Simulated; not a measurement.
# Lu6P2Cd, HSE06: a self-consistent calculation at fixed positions

Program: an electronic-structure code (development build), plane waves with its own PAW datasets. The cell is a known structure type with other elements put in, at an estimated volume. It was generated, and needn't be a real material.

## Input

Lengths are in Å, energies in eV and positions fractional. Keys for the starting density, mixing and convergence are left out.

```yaml
crystal:
  lattice:
    - [7.803099, 0.0, 0.0]
    - [-3.90155, 6.757684, 0.0]
    - [0.0, 0.0, 4.019391]
  atoms:
    - { symbol: Lu, position: [0.608, 0.0, 0.5] }
    - { symbol: Lu, position: [0.392, 0.392, 0.5] }
    - { symbol: Lu, position: [0.0, 0.608, 0.5] }
    - { symbol: P, position: [0.3333, 0.6667, 0.0] }
    - { symbol: P, position: [0.6667, 0.3333, 0.0] }
    - { symbol: Lu, position: [0.236, 0.0, 0.0] }
    - { symbol: Lu, position: [0.764, 0.764, 0.0] }
    - { symbol: Lu, position: [0.0, 0.236, 0.0] }
    - { symbol: Cd, position: [0.0, 0.0, 0.5] }
kpoints:
  mp_grid: { grid: [2, 2, 3], shift: [0, 0, 0] }
magnetization:
  spin_polarized: false
scf:
  occupations: { method: fermi_dirac, width: 0.0674 }
hamiltonian:
  pseudopotentials: { kind: paw }
  xc: hse06
basis:
  ecutwfc: 420
```

## Result

The hybrid ran on the mesh above. Its free energy and density were then corrected to a 3×3×5 mesh, by adding the change that a PBE run showed between the two meshes.

- Free energy: -98166.6832 eV per cell, -10907.4092 eV per atom (its zero depends on the PAW datasets)
- Valence electrons: 180
- k-points at the start of the run: 6
- Spin: not polarised

Electrons near each atom are the smooth valence density's integral over a sphere (radii in Å: Lu 1.40, P 1.39, Cd 1.40). The spheres may overlap, only waves up to 11 Å⁻¹ are summed, and the values aren't ionic charges.

| Atom | Electrons |
|---|---|
| Lu 1 | 22.75 |
| Lu 2 | 22.75 |
| Lu 3 | 22.75 |
| P 4 | 4.38 |
| P 5 | 4.38 |
| Lu 6 | 23.00 |
| Lu 7 | 23.00 |
| Lu 8 | 23.00 |
| Cd 9 | 19.41 |

Long-wave Fourier components of the smooth valence density, as its integral over the cell times exp(-iG·r), in electrons:

| h k l | d, Å | Re | Im |
|---|---|---|---|
| 1 0 0 | 6.758 | 28.4 | 0.00 |
| 0 1 0 | 6.758 | 28.4 | 0.00 |
| 1 -1 0 | 6.758 | 28.4 | 0.00 |
| 0 0 1 | 4.019 | -9.81 | 0.00 |
| 1 1 0 | 3.902 | -20.8 | 8.09 |
| 2 -1 0 | 3.902 | -20.8 | -8.09 |
| 1 -2 0 | 3.902 | -20.8 | 8.09 |
| 0 1 1 | 3.454 | 15.1 | 0.00 |
| 0 1 -1 | 3.454 | 15.1 | 0.00 |
| 1 0 1 | 3.454 | 15.1 | 0.00 |
| 1 0 -1 | 3.454 | 15.1 | 0.00 |
| 1 -1 1 | 3.454 | 15.1 | 0.00 |
| 1 -1 -1 | 3.454 | 15.1 | 0.00 |
| 2 0 0 | 3.379 | 20.5 | 0.00 |

This state isn't known to be the ground state.
